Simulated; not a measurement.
# Ba2Re2O8, PBE: a self-consistent calculation at fixed positions

Program: an electronic-structure code (development build), plane waves with its own PAW datasets. The cell is a slab in vacuum. It was generated, and needn't be a real material.

## Input

Lengths are in Å, energies in eV and positions fractional. Keys for the starting density, mixing and convergence are left out.

```yaml
crystal:
  lattice:
    - [7.540658, 0.0, 0.0]
    - [2.288427, 5.021555, 0.0]
    - [0.0, 0.0, 14.820697]
  atoms:
    - { symbol: Ba, position: [0.868374, 0.812254, 0.135952] }
    - { symbol: Ba, position: [0.291018, 0.112753, 0.047535] }
    - { symbol: Re, position: [0.012795, 0.236944, 0.298649] }
    - { symbol: Re, position: [0.438727, 0.529492, 0.222445] }
    - { symbol: O, position: [0.901251, 0.188301, 0.010874] }
    - { symbol: O, position: [0.604852, 0.690111, 0.238152] }
    - { symbol: O, position: [0.071526, 0.321492, 0.201576] }
    - { symbol: O, position: [0.534612, 0.250058, 0.1535] }
    - { symbol: O, position: [0.244594, 0.740333, 0.169907] }
    - { symbol: O, position: [0.83931, 0.094118, 0.292563] }
    - { symbol: O, position: [0.388101, 0.423802, 0.322969] }
    - { symbol: O, position: [0.635294, 0.6624, 0.028152] }
kpoints:
  mp_grid: { grid: [3, 4, 1], shift: [0.5, 0.5, 0.0] }
magnetization:
  spin_polarized: false
scf:
  occupations: { method: fermi_dirac, width: 0.079 }
  lower_state_search: "off"
hamiltonian:
  pseudopotentials: { kind: paw }
  xc: pbe
basis:
  ecutwfc: 420
```

## Result

- Free energy: -38168.1186 eV per cell, -3180.6766 eV per atom (its zero depends on the PAW datasets)
- Energy extrapolated to zero smearing: -38167.9797 eV per cell
- Valence electrons: 98
- k-points at the start of the run: 6
- Spin: not polarised

Electrons near each atom are the smooth valence density's integral over a sphere (radii in Å: Ba 1.40, Re 1.40, O 0.95). The spheres may overlap, only waves up to 11 Å⁻¹ are summed, and the values aren't ionic charges.

| Atom | Electrons |
|---|---|
| Ba 1 | 7.36 |
| Ba 2 | 7.32 |
| Re 3 | 14.59 |
| Re 4 | 15.85 |
| O 5 | 5.30 |
| O 6 | 5.63 |
| O 7 | 5.91 |
| O 8 | 5.78 |
| O 9 | 5.93 |
| O 10 | 5.64 |
| O 11 | 5.74 |
| O 12 | 5.33 |

Long-wave Fourier components of the smooth valence density, as its integral over the cell times exp(-iG·r), in electrons:

| h k l | d, Å | Re | Im |
|---|---|---|---|
| 0 0 1 | 14.821 | 29.4 | -72.2 |
| 0 0 2 | 7.410 | -30.4 | -18.9 |
| 1 0 0 | 6.862 | -1.03 | -1.62 |
| 1 0 1 | 6.227 | -8.07 | 3.69 |
| 1 0 -1 | 6.227 | 0.09 | 0.51 |
| 1 1 0 | 5.211 | 14.4 | -11.3 |
| 1 0 2 | 5.035 | -0.36 | 14.0 |
| 1 0 -2 | 5.035 | 3.44 | -2.65 |
| 0 1 0 | 5.022 | -8.77 | -13.2 |
| 0 0 3 | 4.940 | 5.45 | 17.1 |
| 1 1 1 | 4.916 | -5.53 | -19.3 |
| 1 1 -1 | 4.916 | 1.75 | 9.01 |
| 0 1 1 | 4.756 | -6.41 | 14.9 |
| 0 1 -1 | 4.756 | 12.5 | -8.09 |

This state isn't known to be the ground state.
